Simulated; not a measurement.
# Li8P8, a composed functional: a self-consistent calculation at fixed positions

Program: an electronic-structure code (development build), plane waves with its own PAW datasets. The cell is a slab in vacuum. It was generated, and needn't be a real material.

## Input

Lengths are in Å, energies in eV and positions fractional. Keys for the starting density, mixing and convergence are left out.

```yaml
crystal:
  lattice:
    - [4.717115, 0.0, 0.0]
    - [0.45244, -5.592089, 0.0]
    - [0.0, 0.0, 17.189695]
  atoms:
    - { symbol: Li, position: [0.391515, 0.897747, 0.135404] }
    - { symbol: Li, position: [0.891922, 0.622669, 0.046187] }
    - { symbol: Li, position: [0.64558, 0.135479, 0.302318] }
    - { symbol: Li, position: [0.148663, 0.413177, 0.400217] }
    - { symbol: Li, position: [0.70228, 0.230897, 0.494765] }
    - { symbol: Li, position: [0.181287, 0.320015, 0.203212] }
    - { symbol: Li, position: [0.380317, 0.818938, 0.465802] }
    - { symbol: Li, position: [0.861545, 0.705086, 0.235127] }
    - { symbol: P, position: [0.906041, 0.048344, 0.112622] }
    - { symbol: P, position: [0.407311, 0.483923, 0.072824] }
    - { symbol: P, position: [0.129156, 0.987702, 0.321538] }
    - { symbol: P, position: [0.650722, 0.528549, 0.372708] }
    - { symbol: P, position: [0.161121, 0.186726, 0.026642] }
    - { symbol: P, position: [0.66604, 0.311856, 0.157225] }
    - { symbol: P, position: [0.89012, 0.816727, 0.419303] }
    - { symbol: P, position: [0.358902, 0.697416, 0.282101] }
kpoints:
  mp_grid: { grid: [4, 3, 1], shift: [0.0, 0.5, 0.0] }
magnetization:
  spin_polarized: false
scf:
  occupations: { method: fermi_dirac }
  lower_state_search: "off"
hamiltonian:
  pseudopotentials: { kind: paw }
  xc: { exchange: r2scan, correlation: pbesol }
basis:
  ecutwfc: 500
```

## Result

- Free energy: -7743.1461 eV per cell, -483.9466 eV per atom (its zero depends on the PAW datasets)
- Energy extrapolated to zero smearing: -7743.0770 eV per cell
- Valence electrons: 64
- k-points at the start of the run: 7
- Spin: not polarised

Electrons near each atom are the smooth valence density's integral over a sphere (radii in Å: Li 1.40, P 1.39). The spheres may overlap, only waves up to 11 Å⁻¹ are summed, and the values aren't ionic charges.

| Atom | Electrons |
|---|---|
| Li 1 | 2.84 |
| Li 2 | 2.64 |
| Li 3 | 2.83 |
| Li 4 | 2.81 |
| Li 5 | 2.40 |
| Li 6 | 2.90 |
| Li 7 | 2.71 |
| Li 8 | 2.82 |
| P 9 | 5.22 |
| P 10 | 4.86 |
| P 11 | 4.98 |
| P 12 | 4.83 |
| P 13 | 4.70 |
| P 14 | 5.26 |
| P 15 | 4.75 |
| P 16 | 5.00 |

Long-wave Fourier components of the smooth valence density, as its integral over the cell times exp(-iG·r), in electrons:

| h k l | d, Å | Re | Im |
|---|---|---|---|
| 0 0 1 | 17.190 | 1.72 | -39.1 |
| 0 0 2 | 8.595 | 2.02 | -0.54 |
| 0 0 3 | 5.730 | 2.17 | -14.1 |
| 0 1 0 | 5.592 | -0.43 | -0.53 |
| 0 1 1 | 5.318 | 0.27 | -6.53 |
| 0 1 -1 | 5.318 | -2.05 | -6.95 |
| 1 0 0 | 4.702 | 0.98 | 0.05 |
| 0 1 2 | 4.687 | -7.40 | -2.48 |
| 0 1 -2 | 4.687 | 5.72 | -1.59 |
| 1 0 1 | 4.535 | 1.44 | -3.29 |
| 1 0 -1 | 4.535 | 1.27 | -3.33 |
| 0 0 4 | 4.297 | -2.44 | -3.29 |
| 1 0 2 | 4.125 | 1.51 | 1.37 |
| 1 0 -2 | 4.125 | 1.40 | -0.70 |

This state isn't known to be the ground state.
